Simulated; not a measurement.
# N, a composed functional: a self-consistent calculation at fixed positions

Program: an electronic-structure code (development build), plane waves with its own PAW datasets. The system is an isolated atom, molecule or cluster in a periodic box.

## Input

Lengths are in Å, energies in eV and positions fractional. Keys for the starting density, mixing and convergence are left out.

```yaml
crystal:
  lattice:
    - [10.736981, 0.0, 0.0]
    - [0.0, 10.736981, 0.0]
    - [0.0, 0.0, 10.736981]
  atoms:
    - { symbol: "N", position: [0.5, 0.5, 0.5], spin: 3.0 }
kpoints:
  mp_grid: { grid: [1, 1, 1], shift: [0.0, 0.0, 0.0] }
magnetization:
  spin_polarized: true
scf:
  occupations: { method: fermi_dirac }
hamiltonian:
  pseudopotentials: { kind: paw }
  xc: { exchange: r2scan, correlation: pbe }
basis:
  ecutwfc: 500
```

## Result

- Free energy: -379.9646 eV per cell, -379.9646 eV per atom (its zero depends on the PAW datasets)
- Energy extrapolated to zero smearing: -379.9646 eV per cell
- Valence electrons: 5
- k-points at the start of the run: 1
- Spin: collinear
- Total spin moment of the cell: about 3.0 μB

Electrons near each atom are the smooth valence density's integral over a sphere (radii in Å: N 1.02). The spheres may overlap, only waves up to 11 Å⁻¹ are summed, and the values aren't ionic charges. The spin moments are the program's own, from other spheres that don't overlap.

| Atom | Electrons | Spin moment, μB |
|---|---|---|
| N 1 | 4.06 | 3.00 |

Long-wave Fourier components of the smooth valence density, as its integral over the cell times exp(-iG·r), in electrons:

| h k l | d, Å | Re | Im |
|---|---|---|---|
| 0 0 1 | 10.737 | -4.81 | 0.00 |
| 0 1 0 | 10.737 | -4.81 | 0.00 |
| 1 0 0 | 10.737 | -4.81 | 0.00 |
| 0 1 1 | 7.592 | 4.64 | 0.00 |
| 0 1 -1 | 7.592 | 4.64 | 0.00 |
| 1 0 1 | 7.592 | 4.64 | 0.00 |
| 1 0 -1 | 7.592 | 4.64 | 0.00 |
| 1 1 0 | 7.592 | 4.64 | 0.00 |
| 1 -1 0 | 7.592 | 4.64 | 0.00 |
| 1 1 1 | 6.199 | -4.47 | 0.00 |
| 1 1 -1 | 6.199 | -4.47 | 0.00 |
| 1 -1 1 | 6.199 | -4.47 | 0.00 |
| 1 -1 -1 | 6.199 | -4.47 | 0.00 |
| 0 0 2 | 5.369 | 4.31 | 0.00 |

This state isn't known to be the ground state.
